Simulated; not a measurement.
# Ru2Ir4Si4, a composed functional: a self-consistent calculation at fixed positions

Program: an electronic-structure code (development build), plane waves with its own PAW datasets. The cell is a known structure type with other elements put in, then strained and with its atoms displaced. It was generated, and needn't be a real material.

## Input

Lengths are in Å, energies in eV and positions fractional. Keys for the starting density, mixing and convergence are left out.

```yaml
crystal:
  lattice:
    - [0.045187, 0.052342, 3.803636]
    - [0.58535, -7.951528, -2.007236]
    - [4.994418, -0.085454, 1.959316]
  atoms:
    - { symbol: Ru, position: [0.850655, 0.63235, 0.918574] }
    - { symbol: Ru, position: [0.161458, 0.370227, 0.082687] }
    - { symbol: Ir, position: [0.819768, 0.317763, 0.672501] }
    - { symbol: Ir, position: [0.161198, 0.674978, 0.334519] }
    - { symbol: Si, position: [0.576003, 0.420354, 0.278005] }
    - { symbol: Si, position: [0.428054, 0.576477, 0.730018] }
    - { symbol: Ir, position: [0.58437, 0.895419, 0.721456] }
    - { symbol: Ir, position: [0.405916, 0.10271, 0.284933] }
    - { symbol: Si, position: [0.878508, 0.865004, 0.135835] }
    - { symbol: Si, position: [0.12341, 0.133782, 0.867258] }
kpoints:
  mp_grid: { grid: [5, 3, 4], shift: [0.5, 0.0, 0.5] }
magnetization:
  spin_polarized: false
scf:
  occupations: { method: fermi_dirac, width: 0.0307 }
  lower_state_search: "off"
hamiltonian:
  pseudopotentials: { kind: paw }
  xc: { exchange: b88, correlation: pbe }
basis:
  ecutwfc: 420
```

## Result

- Free energy: -62243.1306 eV per cell, -6224.3131 eV per atom (its zero depends on the PAW datasets)
- Energy extrapolated to zero smearing: -62243.1173 eV per cell
- Valence electrons: 116
- k-points at the start of the run: 30
- Spin: not polarised

Electrons near each atom are the smooth valence density's integral over a sphere (radii in Å: Ru 1.40, Ir 1.40, Si 1.40). The spheres may overlap, only waves up to 11 Å⁻¹ are summed, and the values aren't ionic charges.

| Atom | Electrons |
|---|---|
| Ru 1 | 15.90 |
| Ru 2 | 15.91 |
| Ir 3 | 15.92 |
| Ir 4 | 15.91 |
| Si 5 | 4.36 |
| Si 6 | 4.42 |
| Ir 7 | 15.71 |
| Ir 8 | 15.70 |
| Si 9 | 3.73 |
| Si 10 | 3.73 |

Long-wave Fourier components of the smooth valence density, as its integral over the cell times exp(-iG·r), in electrons:

| h k l | d, Å | Re | Im |
|---|---|---|---|
| 0 1 0 | 7.907 | -10.2 | -0.04 |
| 0 0 1 | 4.947 | 6.56 | 0.31 |
| 0 1 1 | 4.395 | -14.6 | 0.58 |
| 0 1 -1 | 4.019 | -7.12 | -0.26 |
| 0 2 0 | 3.954 | -9.09 | -0.56 |
| 1 0 1 | 3.498 | -24.3 | -1.15 |
| 1 -1 1 | 3.485 | 4.78 | -0.35 |
| 1 -1 0 | 3.480 | -20.8 | -1.27 |
| 1 0 0 | 3.390 | 3.30 | -0.38 |
| 0 2 1 | 3.250 | -17.0 | -0.20 |
| 1 -2 0 | 3.014 | -2.44 | 0.57 |
| 1 1 1 | 2.974 | 0.12 | 1.36 |
| 1 -2 1 | 2.949 | -24.8 | 0.32 |
| 0 2 -1 | 2.949 | 22.7 | 1.91 |

This state isn't known to be the ground state.
